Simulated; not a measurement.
# CsAl4, r2SCAN: a self-consistent calculation at fixed positions

Program: an electronic-structure code (development build), plane waves with its own PAW datasets. The system is an isolated atom, molecule or cluster in a periodic box.

## Input

Lengths are in Å, energies in eV and positions fractional. Keys for the starting density, mixing and convergence are left out.

```yaml
crystal:
  lattice:
    - [15.593745, 0.0, 0.0]
    - [0.0, 15.593745, 0.0]
    - [0.0, 0.0, 15.593745]
  atoms:
    - { symbol: Cs, position: [0.5, 0.5, 0.5] }
    - { symbol: Al, position: [0.366558602, 0.422973023, 0.45063587] }
    - { symbol: Al, position: [0.633441398, 0.577026977, 0.54936413] }
    - { symbol: Al, position: [0.5, 0.5, 0.337515165] }
    - { symbol: Al, position: [0.366585288, 0.577026977, 0.54936413] }
kpoints:
  mp_grid: { grid: [1, 1, 1], shift: [0.0, 0.0, 0.0] }
magnetization:
  spin_polarized: true
scf:
  occupations: { method: fermi_dirac }
hamiltonian:
  pseudopotentials: { kind: paw }
  xc: r2scan
basis:
  ecutwfc: 500
```

## Result

- Free energy: -7833.4656 eV per cell, -1566.6931 eV per atom (its zero depends on the PAW datasets)
- Energy extrapolated to zero smearing: -7833.4459 eV per cell
- Valence electrons: 21
- k-points at the start of the run: 1
- Spin: collinear
- Total spin moment of the cell: about 1.0 μB

Electrons near each atom are the smooth valence density's integral over a sphere (radii in Å: Cs 1.40, Al 1.40). The spheres may overlap, only waves up to 11 Å⁻¹ are summed, and the values aren't ionic charges. The spin moments are the program's own, from other spheres that don't overlap.

| Atom | Electrons | Spin moment, μB |
|---|---|---|
| Cs 1 | 7.05 | 0.04 |
| Al 2 | 1.88 | -0.06 |
| Al 3 | 1.77 | 0.12 |
| Al 4 | 1.80 | 0.05 |
| Al 5 | 1.83 | 0.03 |

Long-wave Fourier components of the smooth valence density, as its integral over the cell times exp(-iG·r), in electrons:

| h k l | d, Å | Re | Im |
|---|---|---|---|
| 0 0 1 | 15.594 | -18.1 | -1.62 |
| 0 1 0 | 15.594 | -18.8 | 1.41 |
| 1 0 0 | 15.594 | -17.1 | -2.15 |
| 0 1 1 | 11.026 | 15.1 | 0.38 |
| 0 1 -1 | 11.026 | 17.3 | -2.82 |
| 1 0 1 | 11.026 | 14.1 | 3.70 |
| 1 0 -1 | 11.026 | 15.2 | 0.17 |
| 1 1 0 | 11.026 | 14.6 | 0.84 |
| 1 -1 0 | 11.026 | 16.4 | 2.70 |
| 1 1 1 | 9.003 | -11.3 | -2.24 |
| 1 1 -1 | 9.003 | -13.7 | 0.65 |
| 1 -1 1 | 9.003 | -14.4 | -4.37 |
| 1 -1 -1 | 9.003 | -13.9 | -0.43 |
| 0 0 2 | 7.797 | 12.1 | 0.91 |

This state isn't known to be the ground state.
